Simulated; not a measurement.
# CrSmO3, PBE: a self-consistent calculation at fixed positions

Program: an electronic-structure code (development build), plane waves with its own PAW datasets. The cell is strained, with displaced atoms. It was generated, and needn't be a real material.

## Input

Lengths are in Å, energies in eV and positions fractional. Keys for the starting density, mixing and convergence are left out.

```yaml
crystal:
  lattice:
    - [3.751004, -0.134054, 0.025414]
    - [-0.134054, 3.594327, 0.094258]
    - [0.025414, 0.094258, 3.867693]
  atoms:
    - { symbol: Cr, position: [0.506524, 0.508368, 0.512493] }
    - { symbol: Sm, position: [0.989983, 0.010028, 0.991084] }
    - { symbol: O, position: [0.491457, 0.476187, 0.989054] }
    - { symbol: O, position: [0.013117, 0.502587, 0.504441] }
    - { symbol: O, position: [0.504103, 0.014631, 0.495129] }
kpoints:
  mp_grid: { grid: [5, 5, 5], shift: [0.0, 0.5, 0.5] }
magnetization:
  spin_polarized: false
scf:
  occupations: { method: fermi_dirac }
  lower_state_search: "off"
hamiltonian:
  pseudopotentials: { kind: paw }
  xc: pbe
basis:
  ecutwfc: 420
```

## Result

- Free energy: -13324.5997 eV per cell, -2664.9199 eV per atom (its zero depends on the PAW datasets)
- Energy extrapolated to zero smearing: -13324.2324 eV per cell
- Valence electrons: 48
- k-points at the start of the run: 63
- Spin: not polarised

Electrons near each atom are the smooth valence density's integral over a sphere (radii in Å: Cr 1.40, Sm 1.40, O 0.95). The spheres may overlap, only waves up to 11 Å⁻¹ are summed, and the values aren't ionic charges.

| Atom | Electrons |
|---|---|
| Cr 1 | 15.47 |
| Sm 2 | 13.72 |
| O 3 | 5.76 |
| O 4 | 5.78 |
| O 5 | 5.83 |

Long-wave Fourier components of the smooth valence density, as the integral over the cell of the density times exp(-iG·r), in electrons:

| h k l | d, Å | Re | Im |
|---|---|---|---|
| 0 0 1 | 3.864 | -5.05 | 1.78 |
| 1 0 0 | 3.743 | -5.11 | 0.55 |
| 0 1 0 | 3.584 | -5.09 | -1.21 |
| 1 0 1 | 2.710 | 12.3 | -0.14 |
| 0 1 1 | 2.697 | 12.3 | -2.04 |
| 1 -1 0 | 2.689 | 12.2 | 0.68 |
| 1 0 -1 | 2.667 | 12.1 | 0.44 |
| 0 1 -1 | 2.563 | 11.6 | -0.44 |
| 1 1 0 | 2.498 | 11.3 | 0.88 |
| 1 -1 -1 | 2.236 | 9.20 | -0.84 |
| 1 -1 1 | 2.180 | 8.77 | 1.47 |
| 1 1 1 | 2.144 | 8.57 | 1.74 |
| 1 1 -1 | 2.055 | 7.94 | -0.47 |
| 0 0 2 | 1.932 | 19.6 | -0.05 |

This state isn't known to be the ground state. Spin polarisation was switched off, and a magnetic state may lie much lower.
